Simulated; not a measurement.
# Sc2Fe4, PBE: a self-consistent calculation at fixed positions

Program: an electronic-structure code (development build), plane waves with its own PAW datasets. The cell matches entry 1523284 of the Crystallography Open Database, at 0.981 times its volume per atom.

## Input

Lengths are in Å, energies in eV and positions fractional. Keys for the starting density, mixing and convergence are left out.

```yaml
crystal:
  lattice:
    - [0.0, 3.496622, 3.496622]
    - [3.496622, 0.0, 3.496622]
    - [3.496622, 3.496622, 0.0]
  atoms:
    - { symbol: Sc, position: [0.0, 0.0, 0.0] }
    - { symbol: Sc, position: [0.25, 0.25, 0.25] }
    - { symbol: Fe, position: [0.625, 0.625, 0.625] }
    - { symbol: Fe, position: [0.125, 0.625, 0.625] }
    - { symbol: Fe, position: [0.625, 0.625, 0.125] }
    - { symbol: Fe, position: [0.625, 0.125, 0.625] }
kpoints:
  mp_grid: { grid: [5, 5, 5], shift: [0.0, 0.0, 0.0] }
magnetization:
  spin_polarized: false
scf:
  occupations: { method: fermi_dirac }
  lower_state_search: "off"
hamiltonian:
  pseudopotentials: { kind: paw }
  xc: pbe
basis:
  ecutwfc: 420
```

## Result

- Free energy: -22194.4777 eV per cell, -3699.0796 eV per atom (its zero depends on the PAW datasets)
- Energy extrapolated to zero smearing: -22194.2846 eV per cell
- Valence electrons: 86
- k-points at the start of the run: 10
- Spin: not polarised

Electrons near each atom are the smooth valence density's integral over a sphere (radii in Å: Sc 1.40, Fe 1.40). The spheres may overlap, only waves up to 11 Å⁻¹ are summed, and the values aren't ionic charges.

| Atom | Electrons |
|---|---|
| Sc 1 | 9.65 |
| Sc 2 | 9.65 |
| Fe 3 | 15.96 |
| Fe 4 | 15.96 |
| Fe 5 | 15.96 |
| Fe 6 | 15.96 |

Long-wave Fourier components of the smooth valence density, as its integral over the cell times exp(-iG·r), in electrons:

| h k l | d, Å | Re | Im |
|---|---|---|---|
| 0 0 1 | 4.038 | -10.8 | 10.8 |
| 0 1 0 | 4.038 | -10.8 | 10.8 |
| 1 0 0 | 4.038 | -10.8 | 10.8 |
| 1 1 1 | 4.038 | -10.8 | -10.8 |
| 0 1 -1 | 2.473 | 10.4 | 0.00 |
| 1 0 -1 | 2.473 | 10.4 | 0.00 |
| 1 1 2 | 2.473 | 10.4 | 0.00 |
| 1 -1 0 | 2.473 | 10.4 | 0.00 |
| 1 2 1 | 2.473 | 10.4 | 0.00 |
| 2 1 1 | 2.473 | 10.4 | 0.00 |
| 0 1 2 | 2.108 | 16.8 | 16.8 |
| 0 2 1 | 2.108 | 16.8 | 16.8 |
| 1 0 2 | 2.108 | 16.8 | 16.8 |
| 1 1 -1 | 2.108 | 16.8 | -16.8 |

This state isn't known to be the ground state.
